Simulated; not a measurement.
# Sn6U2, PBE +U: a self-consistent calculation at fixed positions

Program: an electronic-structure code (development build), plane waves with its own PAW datasets. The cell matches entry 1527755 of the Crystallography Open Database, at 1.027 times its volume per atom.

## Input

Lengths are in Å, energies in eV and positions fractional. Keys for the starting density, mixing and convergence are left out.

```yaml
crystal:
  lattice:
    - [4.64393665, 0.0, 4.64393665]
    - [0.0, 4.64393665, 0.0]
    - [4.64393665, 0.0, -4.64393665]
  atoms:
    - { symbol: Sn, position: [0.25, 0.5, 0.75] }
    - { symbol: Sn, position: [0.75, 0.5, 0.25] }
    - { symbol: Sn, position: [0.0, 0.0, 0.5] }
    - { symbol: Sn, position: [0.5, 0.0, 0.0] }
    - { symbol: Sn, position: [0.25, 0.5, 0.25] }
    - { symbol: Sn, position: [0.75, 0.5, 0.75] }
    - { symbol: U, position: [0.0, 0.0, 0.0], spin: 2.0 }
    - { symbol: U, position: [0.5, 0.0, 0.5], spin: -2.0 }
kpoints:
  mp_grid: { grid: [3, 4, 3], shift: [0.5, 0.5, 0.5] }
magnetization:
  spin_polarized: true
scf:
  occupations: { method: methfessel_paxton, width: 0.2149 }
hamiltonian:
  pseudopotentials: { kind: paw }
  xc: pbe
  hubbard:
    projectors: all-electron-ortho-atomic
    sites: [{ species: U, l: f, u_eff: 3.54 }]
basis:
  ecutwfc: 420
```

## Result

- Free energy: -64324.4411 eV per cell, -8040.5551 eV per atom (its zero depends on the PAW datasets)
- Energy extrapolated to zero smearing: -64324.4352 eV per cell
- Valence electrons: 112
- k-points at the start of the run: 18 (the crystal's symmetry wasn't imposed)
- Spin: collinear
- Total spin moment of the cell: about 0.0 μB

Electrons near each atom are the smooth valence density's integral over a sphere (radii in Å: Sn 1.40, U 1.40). The spheres may overlap, only waves up to 11 Å⁻¹ are summed, and the values aren't ionic charges. The spin moments are the program's own, from other spheres that don't overlap.

| Atom | Electrons | Spin moment, μB |
|---|---|---|
| Sn 1 | 12.29 | 0.00 |
| Sn 2 | 12.29 | 0.00 |
| Sn 3 | 12.29 | 0.00 |
| Sn 4 | 12.29 | 0.00 |
| Sn 5 | 12.29 | 0.00 |
| Sn 6 | 12.29 | 0.00 |
| U 7 | 10.95 | 2.73 |
| U 8 | 10.95 | -2.73 |

Long-wave Fourier components of the smooth valence density, as the integral over the cell of the density times exp(-iG·r), in electrons:

| h k l | d, Å | Re | Im |
|---|---|---|---|
| 0 1 0 | 4.644 | -3.28 | 0.00 |
| 1 0 1 | 4.644 | -3.26 | 0.00 |
| 1 0 -1 | 4.644 | -3.25 | 0.00 |
| 0 0 2 | 3.284 | -5.02 | 0.00 |
| 1 1 1 | 3.284 | -5.02 | 0.00 |
| 1 1 -1 | 3.284 | -4.99 | 0.00 |
| 1 -1 1 | 3.284 | -5.02 | 0.00 |
| 1 -1 -1 | 3.284 | -4.99 | 0.00 |
| 2 0 0 | 3.284 | -5.02 | 0.00 |
| 0 1 2 | 2.681 | 53.0 | 0.00 |
| 0 1 -2 | 2.681 | 53.0 | 0.00 |
| 2 1 0 | 2.681 | 53.0 | 0.00 |
| 2 -1 0 | 2.681 | 53.0 | 0.00 |
| 0 2 0 | 2.322 | 44.1 | 0.00 |

This state isn't known to be the ground state. An open f shell has many self-consistent states, and a run often ends in a higher one.
